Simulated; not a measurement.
# Zn2Pd2Sr, PBE: a self-consistent calculation at fixed positions

Program: an electronic-structure code (development build), plane waves with its own PAW datasets. The cell is a known structure type with other elements put in, at an estimated volume. It was generated, and needn't be a real material.

## Input

Lengths are in Å, energies in eV and positions fractional. Keys for the starting density, mixing and convergence are left out.

```yaml
crystal:
  lattice:
    - [0.0, 4.15807, 0.0]
    - [4.15807, 0.0, 0.0]
    - [2.079035, 2.079035, -4.764475]
  atoms:
    - { symbol: Zn, position: [0.386, 0.386, 0.228] }
    - { symbol: Zn, position: [0.614, 0.614, 0.772] }
    - { symbol: Pd, position: [0.75, 0.25, 0.5] }
    - { symbol: Pd, position: [0.25, 0.75, 0.5] }
    - { symbol: Sr, position: [0.0, 0.0, 0.0] }
kpoints:
  mp_grid: { grid: [5, 5, 4], shift: [0.0, 0.0, 0.5] }
magnetization:
  spin_polarized: false
scf:
  occupations: { method: fermi_dirac }
  lower_state_search: "off"
hamiltonian:
  pseudopotentials: { kind: paw }
  xc: pbe
basis:
  ecutwfc: 420
```

## Result

- Free energy: -24129.5777 eV per cell, -4825.9155 eV per atom (its zero depends on the PAW datasets)
- Energy extrapolated to zero smearing: -24129.5544 eV per cell
- Valence electrons: 70
- k-points at the start of the run: 30
- Spin: not polarised

Electrons near each atom are the smooth valence density's integral over a sphere (radii in Å: Zn 1.40, Pd 1.40, Sr 1.40). The spheres may overlap, only waves up to 11 Å⁻¹ are summed, and the values aren't ionic charges.

| Atom | Electrons |
|---|---|
| Zn 1 | 11.88 |
| Zn 2 | 11.88 |
| Pd 3 | 17.50 |
| Pd 4 | 17.50 |
| Sr 5 | 8.26 |

Long-wave Fourier components of the smooth valence density, as its integral over the cell times exp(-iG·r), in electrons:

| h k l | d, Å | Re | Im |
|---|---|---|---|
| 0 0 1 | 4.764 | -20.2 | 0.00 |
| 0 1 0 | 3.811 | -8.37 | 0.00 |
| 0 1 1 | 3.811 | -8.37 | 0.00 |
| 1 0 0 | 3.811 | -8.37 | 0.00 |
| 1 0 1 | 3.811 | -8.37 | 0.00 |
| 1 1 1 | 2.940 | -1.69 | 0.00 |
| 1 -1 0 | 2.940 | -1.68 | 0.00 |
| 0 1 2 | 2.524 | 11.8 | 0.00 |
| 0 1 -1 | 2.524 | 11.8 | 0.00 |
| 1 0 2 | 2.524 | 11.8 | 0.00 |
| 1 0 -1 | 2.524 | 11.8 | 0.00 |
| 1 1 0 | 2.502 | 25.4 | 0.00 |
| 1 1 2 | 2.502 | 25.4 | 0.00 |
| 1 -1 1 | 2.502 | 25.4 | 0.00 |

This state isn't known to be the ground state.
